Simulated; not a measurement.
# S2Bi2Fe2, HSE06: a self-consistent calculation at fixed positions

Program: an electronic-structure code (development build), plane waves with its own PAW datasets. The cell is a known structure type with other elements put in, at an estimated volume. It was generated, and needn't be a real material.

## Input

Lengths are in Å, energies in eV and positions fractional. Keys for the starting density, mixing and convergence are left out.

```yaml
crystal:
  lattice:
    - [2.1316564, 3.49675666, 0.0]
    - [2.1316564, -3.49675666, 0.0]
    - [0.0, 0.0, -8.39011589]
  atoms:
    - { symbol: S, position: [0.8, 0.2, 0.75] }
    - { symbol: S, position: [0.2, 0.8, 0.25] }
    - { symbol: Bi, position: [0.0, 0.0, 0.0] }
    - { symbol: Bi, position: [0.0, 0.0, 0.5] }
    - { symbol: Fe, position: [0.46, 0.54, 0.75], spin: 4.0 }
    - { symbol: Fe, position: [0.54, 0.46, 0.25], spin: 4.0 }
kpoints:
  mp_grid: { grid: [3, 3, 1], shift: [0, 0, 0] }
magnetization:
  spin_polarized: true
scf:
  occupations: { method: cold, width: 0.0145 }
  lower_state_search: full
hamiltonian:
  pseudopotentials: { kind: paw }
  xc: hse06
basis:
  ecutwfc: 420
```

## Result

The hybrid ran on the mesh above. Its free energy and density were then corrected to a 5×5×2 mesh, by adding the change that a PBE run showed between the two meshes.

- Free energy: -35561.9167 eV per cell, -5926.9861 eV per atom (its zero depends on the PAW datasets)
- Valence electrons: 74
- Spin: collinear
- Total spin moment of the cell: about 0.9 μB

Electrons near each atom are the smooth valence density's integral over a sphere (radii in Å: S 1.32, Bi 1.40, Fe 1.40). The spheres may overlap, only waves up to 11 Å⁻¹ are summed, and the values aren't ionic charges. The spin moments are the program's own, from other spheres that don't overlap.

| Atom | Electrons | Spin moment, μB |
|---|---|---|
| S 1 | 5.62 | 0.08 |
| S 2 | 5.59 | 0.00 |
| Bi 3 | 12.93 | 0.05 |
| Bi 4 | 12.93 | 0.05 |
| Fe 5 | 15.26 | 3.36 |
| Fe 6 | 15.38 | -2.96 |

Long-wave Fourier components of the smooth valence density, as its integral over the cell times exp(-iG·r), in electrons:

| h k l | d, Å | Re | Im |
|---|---|---|---|
| 0 0 1 | 8.390 | 0.00 | -0.05 |
| 0 0 2 | 4.195 | -13.2 | 0.00 |
| 0 1 0 | 3.640 | -3.18 | -0.02 |
| 1 0 0 | 3.640 | -3.18 | 0.02 |
| 1 -1 0 | 3.497 | 34.6 | -0.01 |
| 0 1 1 | 3.340 | -0.07 | 0.09 |
| 0 1 -1 | 3.340 | 0.07 | -0.09 |
| 1 0 1 | 3.340 | 0.07 | 0.09 |
| 1 0 -1 | 3.340 | -0.07 | -0.09 |
| 1 -1 1 | 3.228 | -14.7 | -0.06 |
| 1 -1 -1 | 3.228 | 14.7 | 0.06 |
| 0 0 3 | 2.797 | 0.00 | 0.16 |
| 0 1 2 | 2.749 | 33.7 | 0.00 |
| 0 1 -2 | 2.749 | 33.7 | 0.00 |

This state isn't known to be the ground state. A hybrid can settle in a wrong state on a partly filled d or f shell, so these values are doubtful.
